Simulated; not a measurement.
# Ni3Nb, a composed functional: a self-consistent calculation at fixed positions

Program: an electronic-structure code (development build), plane waves with its own PAW datasets. The cell is a known structure type with other elements put in, at an estimated volume. It was generated, and needn't be a real material.

## Input

Lengths are in Å, energies in eV and positions fractional. Keys for the starting density, mixing and convergence are left out.

```yaml
crystal:
  lattice:
    - [3.477764, 0.0, 0.0]
    - [0.0, 3.477764, 0.0]
    - [0.0, 0.0, 3.477764]
  atoms:
    - { symbol: Ni, position: [0.0, 0.5, 0.5], spin: 2.0 }
    - { symbol: Ni, position: [0.5, 0.0, 0.5], spin: 2.0 }
    - { symbol: Ni, position: [0.5, 0.5, 0.0], spin: 2.0 }
    - { symbol: Nb, position: [0.0, 0.0, 0.0], spin: 1.0 }
kpoints:
  mp_grid: { grid: [3, 3, 3], shift: [0, 0, 0] }
magnetization:
  spin_polarized: true
scf:
  occupations: { method: fermi_dirac }
hamiltonian:
  pseudopotentials: { kind: paw }
  xc:
    exchange: pbe
    correlation: pbe
    exx: [{ coeff: 0.28, omega: 0.563 }, { coeff: 0.042 }]
basis:
  ecutwfc: 420
```

## Result

The hybrid ran on the mesh above. Its free energy and density were then corrected to a 5×5×5 mesh, by adding the change that a PBE run showed between the two meshes.

- Free energy: -22066.7265 eV per cell, -5516.6816 eV per atom (its zero depends on the PAW datasets)
- Valence electrons: 67
- k-points at the start of the run: 4
- Spin: collinear
- Total spin moment of the cell: about 1.1 μB

Electrons near each atom are the smooth valence density's integral over a sphere (radii in Å: Ni 1.38, Nb 1.40). The spheres may overlap, only waves up to 11 Å⁻¹ are summed, and the values aren't ionic charges. The spin moments are the program's own, from other spheres that don't overlap.

| Atom | Electrons | Spin moment, μB |
|---|---|---|
| Ni 1 | 18.61 | 0.16 |
| Ni 2 | 18.61 | 0.16 |
| Ni 3 | 18.61 | 0.16 |
| Nb 4 | 12.10 | 0.38 |

Long-wave Fourier components of the smooth valence density, as the integral over the cell of the density times exp(-iG·r), in electrons:

| h k l | d, Å | Re | Im |
|---|---|---|---|
| 0 0 1 | 3.478 | -6.73 | 0.00 |
| 0 1 0 | 3.478 | -6.73 | 0.00 |
| 1 0 0 | 3.478 | -6.73 | 0.00 |
| 0 1 1 | 2.459 | -7.01 | 0.00 |
| 0 1 -1 | 2.459 | -7.01 | 0.00 |
| 1 0 1 | 2.459 | -7.01 | 0.00 |
| 1 0 -1 | 2.459 | -7.01 | 0.00 |
| 1 1 0 | 2.459 | -7.01 | 0.00 |
| 1 -1 0 | 2.459 | -7.01 | 0.00 |
| 1 1 1 | 2.008 | 35.3 | 0.00 |
| 1 1 -1 | 2.008 | 35.3 | 0.00 |
| 1 -1 1 | 2.008 | 35.3 | 0.00 |
| 1 -1 -1 | 2.008 | 35.3 | 0.00 |
| 0 0 2 | 1.739 | 30.4 | 0.00 |

This state isn't known to be the ground state. The atoms' spin moments are those before the correction to the finer mesh.
